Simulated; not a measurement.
# Cl2P2F10, a composed functional: a self-consistent calculation at fixed positions

Program: an electronic-structure code (development build), plane waves with its own PAW datasets. The cell is a known structure type with other elements put in, at an estimated volume. It was generated, and needn't be a real material.

## Input

Lengths are in Å, energies in eV and positions fractional. Keys for the starting density, mixing and convergence are left out.

```yaml
crystal:
  lattice:
    - [3.538695, 4.185884, 0.0]
    - [3.538695, -4.185884, 0.0]
    - [3.207503, 0.0, -6.605578]
  atoms:
    - { symbol: Cl, position: [0.0, 0.0, 0.0] }
    - { symbol: Cl, position: [0.0, 0.0, 0.5] }
    - { symbol: P, position: [0.3348, 0.6652, 0.75] }
    - { symbol: P, position: [0.6652, 0.3348, 0.25] }
    - { symbol: F, position: [0.8635, 0.3133, 0.3746] }
    - { symbol: F, position: [0.6867, 0.1365, 0.1254] }
    - { symbol: F, position: [0.1365, 0.6867, 0.6254] }
    - { symbol: F, position: [0.3133, 0.8635, 0.8746] }
    - { symbol: F, position: [0.6288, 0.7408, 0.5988] }
    - { symbol: F, position: [0.2592, 0.3712, 0.9012] }
    - { symbol: F, position: [0.3712, 0.2592, 0.4012] }
    - { symbol: F, position: [0.7408, 0.6288, 0.0988] }
    - { symbol: F, position: [0.9105, 0.0895, 0.75] }
    - { symbol: F, position: [0.0895, 0.9105, 0.25] }
kpoints:
  mp_grid: { grid: [4, 4, 3], shift: [0.0, 0.0, 0.5] }
magnetization:
  spin_polarized: false
scf:
  occupations: { method: fermi_dirac }
  lower_state_search: "off"
hamiltonian:
  pseudopotentials: { kind: paw }
  xc:
    exchange: { pbe: { weight: 1.0, kappa: 0.719, mu: 0.1989 } }
    correlation: pbesol
basis:
  ecutwfc: 420
```

## Result

- Free energy: -11720.7747 eV per cell, -837.1982 eV per atom (its zero depends on the PAW datasets)
- Energy extrapolated to zero smearing: -11720.7171 eV per cell
- Valence electrons: 94
- k-points at the start of the run: 17
- Spin: not polarised

Electrons near each atom are the smooth valence density's integral over a sphere (radii in Å: Cl 1.28, P 1.39, F 0.96). The spheres may overlap, only waves up to 11 Å⁻¹ are summed, and the values aren't ionic charges.

| Atom | Electrons |
|---|---|
| Cl 1 | 6.48 |
| Cl 2 | 6.48 |
| P 3 | 8.86 |
| P 4 | 8.86 |
| F 5 | 6.79 |
| F 6 | 6.79 |
| F 7 | 6.79 |
| F 8 | 6.79 |
| F 9 | 6.81 |
| F 10 | 6.81 |
| F 11 | 6.81 |
| F 12 | 6.81 |
| F 13 | 6.64 |
| F 14 | 6.64 |

Long-wave Fourier components of the smooth valence density, as its integral over the cell times exp(-iG·r), in electrons:

| h k l | d, Å | Re | Im |
|---|---|---|---|
| 1 0 0 | 5.068 | 12.6 | 0.00 |
| 0 1 0 | 5.068 | 12.6 | 0.00 |
| 0 1 1 | 4.934 | -12.5 | 0.00 |
| 1 0 1 | 4.934 | 12.5 | 0.00 |
| 1 -1 0 | 4.186 | 7.99 | 0.00 |
| 1 -1 1 | 3.536 | -17.8 | 0.00 |
| 1 -1 -1 | 3.536 | 17.8 | 0.00 |
| 0 1 -1 | 3.479 | 15.2 | 0.00 |
| 1 0 -1 | 3.479 | -15.2 | 0.00 |
| 0 1 2 | 3.351 | 17.7 | 0.00 |
| 1 0 2 | 3.351 | 17.7 | 0.00 |
| 0 0 2 | 3.303 | -0.14 | 0.00 |
| 1 1 0 | 3.183 | 16.8 | 0.00 |
| 1 1 2 | 3.053 | -7.35 | 0.00 |

This state isn't known to be the ground state.
